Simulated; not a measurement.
# Co2Sb2S2, PBE with spin-orbit coupling: a self-consistent calculation at fixed positions

Program: an electronic-structure code (development build), plane waves with its own PAW datasets. The cell is strained, with displaced atoms. It was generated, and needn't be a real material.

## Input

Lengths are in Å, energies in eV and positions fractional. Keys for the starting density, mixing and convergence are left out.

```yaml
crystal:
  lattice:
    - [4.994189, 0.019094, -0.007079]
    - [0.02293, 5.643251, -0.224283]
    - [-0.005241, -0.138279, 3.55171]
  atoms:
    - { symbol: Co, position: [0.246966, 0.011854, 0.00045], spin: 3, spin_axis: [-0.00147, -0.0389, 0.99924] }
    - { symbol: Co, position: [0.750519, 0.452042, 0.540484], spin: 3, spin_axis: [-0.00147, -0.0389, 0.99924] }
    - { symbol: Sb, position: [0.092033, 0.431388, 0.042586] }
    - { symbol: Sb, position: [0.925191, 0.835699, 0.521023] }
    - { symbol: S, position: [0.47051, 0.651388, 0.978214] }
    - { symbol: S, position: [0.573236, 0.082604, 0.419893] }
kpoints:
  mp_grid: { grid: [4, 3, 5], shift: [0.5, 0.5, 0.5] }
magnetization:
  noncollinear: true
  spin_orbit: true
scf:
  occupations: { method: fermi_dirac }
hamiltonian:
  pseudopotentials: { kind: paw_fr }
  xc: pbe
basis:
  ecutwfc: 420
```

## Result

- Free energy: -25029.8615 eV per cell, -4171.6436 eV per atom (its zero depends on the PAW datasets)
- Energy extrapolated to zero smearing: -25029.8135 eV per cell
- Valence electrons: 76
- k-points at the start of the run: 60
- Spin: spinor wavefunctions, with every site's spin moment under 0.01 μB

Electrons near each atom are the smooth valence density's integral over a sphere (radii in Å: Co 1.39, Sb 1.40, S 1.32). The spheres may overlap, only waves up to 11 Å⁻¹ are summed, and the values aren't ionic charges.

| Atom | Electrons |
|---|---|
| Co 1 | 16.96 |
| Co 2 | 17.14 |
| Sb 3 | 13.45 |
| Sb 4 | 13.46 |
| S 5 | 5.55 |
| S 6 | 5.57 |

Long-wave Fourier components of the smooth valence density, as its integral over the cell times exp(-iG·r), in electrons:

| h k l | d, Å | Re | Im |
|---|---|---|---|
| 0 1 0 | 5.630 | -2.92 | 1.21 |
| 1 0 0 | 4.994 | 12.8 | 0.05 |
| 1 1 0 | 3.751 | -5.65 | -14.9 |
| 1 -1 0 | 3.722 | -1.65 | -20.9 |
| 0 0 1 | 3.543 | 0.54 | 0.96 |
| 0 1 -1 | 3.111 | 10.5 | -3.61 |
| 0 1 1 | 2.898 | 6.83 | -6.81 |
| 1 0 -1 | 2.893 | 3.40 | -34.0 |
| 1 0 1 | 2.887 | -5.25 | -34.3 |
| 0 2 0 | 2.815 | 24.0 | 14.6 |
| 1 1 -1 | 2.648 | -12.6 | -14.1 |
| 1 -1 1 | 2.633 | 1.34 | 13.8 |
| 1 1 1 | 2.509 | -6.39 | -6.10 |
| 1 -1 -1 | 2.504 | -8.14 | 9.03 |

This state isn't known to be the ground state.
